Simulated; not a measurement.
# Cs2SnCl6, PBE: a self-consistent calculation at fixed positions

Program: an electronic-structure code (development build), plane waves with its own PAW datasets. The cell matches entry 1010400 of the Crystallography Open Database, at 0.987 times its volume per atom.

## Input

Lengths are in Å, energies in eV and positions fractional. Keys for the starting density, mixing and convergence are left out.

```yaml
crystal:
  lattice:
    - [0.0, 5.1516, 5.1516]
    - [5.1516, 0.0, 5.1516]
    - [5.1516, 5.1516, 0.0]
  atoms:
    - { symbol: Cs, position: [0.25, 0.25, 0.25] }
    - { symbol: Cs, position: [0.75, 0.75, 0.75] }
    - { symbol: Sn, position: [0.0, 0.0, 0.0] }
    - { symbol: Cl, position: [0.76, 0.24, 0.24] }
    - { symbol: Cl, position: [0.24, 0.76, 0.24] }
    - { symbol: Cl, position: [0.24, 0.76, 0.76] }
    - { symbol: Cl, position: [0.76, 0.24, 0.76] }
    - { symbol: Cl, position: [0.24, 0.24, 0.76] }
    - { symbol: Cl, position: [0.76, 0.76, 0.24] }
kpoints:
  mp_grid: { grid: [3, 3, 3], shift: [0.0, 0.0, 0.0] }
magnetization:
  spin_polarized: false
scf:
  occupations: { method: tetrahedron }
  lower_state_search: "off"
hamiltonian:
  pseudopotentials: { kind: paw }
  xc: pbe
basis:
  ecutwfc: 420
```

## Result

- Free energy: -23856.3687 eV per cell, -2650.7076 eV per atom (its zero depends on the PAW datasets)
- Valence electrons: 74
- k-points at the start of the run: 4
- Spin: not polarised

Electrons near each atom are the smooth valence density's integral over a sphere (radii in Å: Cs 1.40, Sn 1.40, Cl 1.28). The spheres may overlap, only waves up to 11 Å⁻¹ are summed, and the values aren't ionic charges.

| Atom | Electrons |
|---|---|
| Cs 1 | 6.69 |
| Cs 2 | 6.69 |
| Sn 3 | 12.21 |
| Cl 4 | 6.21 |
| Cl 5 | 6.21 |
| Cl 6 | 6.21 |
| Cl 7 | 6.21 |
| Cl 8 | 6.21 |
| Cl 9 | 6.21 |

Long-wave Fourier components of the smooth valence density, as its integral over the cell times exp(-iG·r), in electrons:

| h k l | d, Å | Re | Im |
|---|---|---|---|
| 0 0 1 | 5.949 | 13.9 | 0.00 |
| 0 1 0 | 5.949 | 13.9 | 0.00 |
| 1 0 0 | 5.949 | 13.9 | 0.00 |
| 1 1 1 | 5.949 | 13.9 | 0.00 |
| 0 1 1 | 5.152 | 10.4 | 0.00 |
| 1 0 1 | 5.152 | 10.4 | 0.00 |
| 1 1 0 | 5.152 | 10.4 | 0.00 |
| 1 2 1 | 3.643 | 8.76 | 0.00 |
| 2 1 1 | 3.643 | 8.76 | 0.00 |
| 0 1 -1 | 3.643 | 8.76 | 0.00 |
| 1 0 -1 | 3.643 | 8.76 | 0.00 |
| 1 1 2 | 3.643 | 8.76 | 0.00 |
| 1 -1 0 | 3.643 | 8.76 | 0.00 |
| 0 1 2 | 3.107 | 7.78 | 0.00 |

This state isn't known to be the ground state.
